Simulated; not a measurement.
# Sn4Cd4Ba2, a composed functional: a self-consistent calculation at fixed positions

Program: an electronic-structure code (development build), plane waves with its own PAW datasets. The cell is a known structure type with other elements put in, then strained and with its atoms displaced. It was generated, and needn't be a real material.

## Input

Lengths are in Å, energies in eV and positions fractional. Keys for the starting density, mixing and convergence are left out.

```yaml
crystal:
  lattice:
    - [5.021806, -0.000176, 0.001851]
    - [-0.000176, 5.014557, 0.003823]
    - [0.004472, 0.009236, 12.119227]
  atoms:
    - { symbol: Sn, position: [0.057714, 0.512446, 0.883856] }
    - { symbol: Sn, position: [0.494013, 0.043648, 0.12377] }
    - { symbol: Cd, position: [0.078382, 0.488407, 0.624632] }
    - { symbol: Cd, position: [0.491284, 0.937172, 0.392509] }
    - { symbol: Ba, position: [0.991398, 0.515837, 0.246315] }
    - { symbol: Ba, position: [0.475453, 0.907665, 0.7403] }
    - { symbol: Sn, position: [0.010712, 0.969459, 0.531737] }
    - { symbol: Sn, position: [0.475876, 0.534409, 0.506675] }
    - { symbol: Cd, position: [0.935819, 0.976625, 0.977458] }
    - { symbol: Cd, position: [0.528807, 0.496976, 0.007983] }
kpoints:
  mp_grid: { grid: [4, 4, 2], shift: [0.5, 0.5, 0.0] }
magnetization:
  spin_polarized: false
scf:
  occupations: { method: fermi_dirac }
  lower_state_search: "off"
hamiltonian:
  pseudopotentials: { kind: paw }
  xc: { exchange: b88, correlation: pbe }
basis:
  ecutwfc: 420
```

## Result

- Free energy: -69218.2402 eV per cell, -6921.8240 eV per atom (its zero depends on the PAW datasets)
- Energy extrapolated to zero smearing: -69218.1717 eV per cell
- Valence electrons: 156
- k-points at the start of the run: 16
- Spin: not polarised

Electrons near each atom are the smooth valence density's integral over a sphere (radii in Å: Sn 1.40, Cd 1.40, Ba 1.40). The spheres may overlap, only waves up to 11 Å⁻¹ are summed, and the values aren't ionic charges.

| Atom | Electrons |
|---|---|
| Sn 1 | 12.32 |
| Sn 2 | 12.27 |
| Cd 3 | 18.98 |
| Cd 4 | 18.85 |
| Ba 5 | 7.32 |
| Ba 6 | 7.39 |
| Sn 7 | 12.30 |
| Sn 8 | 12.47 |
| Cd 9 | 18.79 |
| Cd 10 | 18.80 |

Long-wave Fourier components of the smooth valence density, as its integral over the cell times exp(-iG·r), in electrons:

| h k l | d, Å | Re | Im |
|---|---|---|---|
| 0 0 1 | 12.119 | 2.36 | 6.08 |
| 0 0 2 | 6.060 | 48.9 | -4.21 |
| 1 0 0 | 5.022 | -3.70 | -6.80 |
| 0 1 0 | 5.015 | -2.74 | 14.1 |
| 1 0 1 | 4.641 | 9.84 | 43.0 |
| 1 0 -1 | 4.638 | -6.15 | -13.1 |
| 0 1 1 | 4.636 | -2.85 | -28.3 |
| 0 1 -1 | 4.631 | -0.10 | 12.1 |
| 0 0 3 | 4.040 | 17.4 | 9.11 |
| 1 0 2 | 3.868 | -9.94 | -0.41 |
| 0 1 2 | 3.866 | -8.27 | 16.6 |
| 1 0 -2 | 3.865 | 0.63 | 13.3 |
| 0 1 -2 | 3.860 | 11.3 | -8.93 |
| 1 -1 0 | 3.549 | -5.98 | 15.7 |

This state isn't known to be the ground state.
